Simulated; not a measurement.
# Rh2Ge2Ba, PBE: a self-consistent calculation at fixed positions

Program: an electronic-structure code (development build), plane waves with its own PAW datasets. The cell is disordered. It was generated, and needn't be a real material.

## Input

Lengths are in Å, energies in eV and positions fractional. Keys for the starting density, mixing and convergence are left out.

```yaml
crystal:
  lattice:
    - [5.684689, 0.67926, 0.154764]
    - [-0.49159, 4.491248, 0.361746]
    - [0.004178, 0.200405, 4.671927]
  atoms:
    - { symbol: Rh, position: [0.245195, 0.942733, 0.585545] }
    - { symbol: Rh, position: [0.204688, 0.571377, 0.154167] }
    - { symbol: Ge, position: [0.010757, 0.434621, 0.678182] }
    - { symbol: Ge, position: [0.563322, 0.47323, 0.507359] }
    - { symbol: Ba, position: [0.712083, 0.903214, 0.963705] }
kpoints:
  mp_grid: { grid: [3, 4, 4], shift: [0.5, 0.5, 0.5] }
magnetization:
  spin_polarized: false
scf:
  occupations: { method: fermi_dirac }
  lower_state_search: "off"
hamiltonian:
  pseudopotentials: { kind: paw }
  xc: pbe
basis:
  ecutwfc: 420
```

## Result

- Free energy: -27345.4791 eV per cell, -5469.0958 eV per atom (its zero depends on the PAW datasets)
- Energy extrapolated to zero smearing: -27345.3982 eV per cell
- Valence electrons: 72
- k-points at the start of the run: 24
- Spin: not polarised

Electrons near each atom are the smooth valence density's integral over a sphere (radii in Å: Rh 1.40, Ge 1.40, Ba 1.40). The spheres may overlap, only waves up to 11 Å⁻¹ are summed, and the values aren't ionic charges.

| Atom | Electrons |
|---|---|
| Rh 1 | 16.00 |
| Rh 2 | 16.03 |
| Ge 3 | 12.92 |
| Ge 4 | 12.76 |
| Ba 5 | 7.47 |

Long-wave Fourier components of the smooth valence density, as its integral over the cell times exp(-iG·r), in electrons:

| h k l | d, Å | Re | Im |
|---|---|---|---|
| 1 0 0 | 5.724 | 3.90 | -18.3 |
| 0 0 1 | 4.639 | -14.9 | 8.12 |
| 0 1 0 | 4.498 | -16.7 | 7.59 |
| 1 0 1 | 3.661 | 1.68 | 10.7 |
| 1 1 0 | 3.551 | 3.56 | -2.31 |
| 1 0 -1 | 3.549 | 9.68 | -1.88 |
| 1 -1 0 | 3.523 | -10.8 | 0.86 |
| 0 1 1 | 3.446 | 7.54 | 11.6 |
| 0 1 -1 | 3.049 | -3.01 | -0.83 |
| 1 1 1 | 2.992 | 5.86 | 12.6 |
| 1 -1 -1 | 2.914 | -11.3 | 21.9 |
| 2 0 0 | 2.862 | -5.63 | -15.5 |
| 1 -1 1 | 2.708 | 2.52 | 14.6 |
| 1 1 -1 | 2.674 | -24.1 | 25.1 |

This state isn't known to be the ground state.
